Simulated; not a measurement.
# F6S2Pt, a composed functional: a self-consistent calculation at fixed positions

Program: an electronic-structure code (development build), plane waves with its own PAW datasets. The cell is a known structure type with other elements put in, then strained and with its atoms displaced. It was generated, and needn't be a real material.

## Input

Lengths are in Å, energies in eV and positions fractional. Keys for the starting density, mixing and convergence are left out.

```yaml
crystal:
  lattice:
    - [3.667701, -0.004353, 0.000901]
    - [-0.451222, 5.7386, 0.002546]
    - [-0.975819, -1.763416, 6.608789]
  atoms:
    - { symbol: F, position: [0.357184, 0.980034, 0.276561] }
    - { symbol: F, position: [0.629807, 0.981573, 0.747087] }
    - { symbol: F, position: [0.258004, 0.288381, 0.060909] }
    - { symbol: F, position: [0.764047, 0.694247, 0.970911] }
    - { symbol: S, position: [0.18579, 0.237596, 0.288751] }
    - { symbol: S, position: [0.801037, 0.714897, 0.710055] }
    - { symbol: Pt, position: [0.486154, 0.515524, 0.490795] }
    - { symbol: F, position: [0.123871, 0.38841, 0.6718] }
    - { symbol: F, position: [0.799618, 0.659279, 0.326929] }
kpoints:
  mp_grid: { grid: [5, 3, 3], shift: [0.5, 0.5, 0.0] }
magnetization:
  spin_polarized: false
scf:
  occupations: { method: cold, width: 0.0122 }
  lower_state_search: "off"
hamiltonian:
  pseudopotentials: { kind: paw }
  xc:
    exchange: { pbe: { weight: 1.0, kappa: 0.983, mu: 0.19 } }
    correlation: { pbe: { weight: 1.0, beta: 0.0645 } }
basis:
  ecutwfc: 420
```

## Result

- Free energy: -19104.4577 eV per cell, -2122.7175 eV per atom (its zero depends on the PAW datasets)
- Energy extrapolated to zero smearing: -19104.4577 eV per cell
- Valence electrons: 72
- k-points at the start of the run: 23
- Spin: not polarised

Electrons near each atom are the smooth valence density's integral over a sphere (radii in Å: F 0.96, S 1.32, Pt 1.40). The spheres may overlap, only waves up to 11 Å⁻¹ are summed, and the values aren't ionic charges.

| Atom | Electrons |
|---|---|
| F 1 | 6.70 |
| F 2 | 6.70 |
| F 3 | 6.65 |
| F 4 | 6.58 |
| S 5 | 6.60 |
| S 6 | 6.79 |
| Pt 7 | 18.09 |
| F 8 | 6.60 |
| F 9 | 6.65 |

Long-wave Fourier components of the smooth valence density, as its integral over the cell times exp(-iG·r), in electrons:

| h k l | d, Å | Re | Im |
|---|---|---|---|
| 0 0 1 | 6.610 | -13.0 | -2.07 |
| 0 1 0 | 5.545 | -15.2 | 4.07 |
| 0 1 -1 | 4.917 | 16.5 | -0.66 |
| 0 1 1 | 3.794 | 10.6 | -2.82 |
| 1 0 0 | 3.606 | -11.6 | 0.27 |
| 1 0 -1 | 3.412 | 17.9 | -1.01 |
| 0 0 2 | 3.305 | -1.14 | 0.97 |
| 0 1 -2 | 3.228 | -10.3 | -1.79 |
| 1 -1 0 | 3.201 | 22.0 | 2.11 |
| 1 0 1 | 2.966 | 1.25 | 3.28 |
| 1 1 -1 | 2.933 | -4.05 | 2.86 |
| 1 -1 1 | 2.883 | -15.6 | -7.75 |
| 1 -1 -1 | 2.879 | 10.9 | 1.64 |
| 1 1 0 | 2.871 | -20.7 | -2.73 |

This state isn't known to be the ground state.
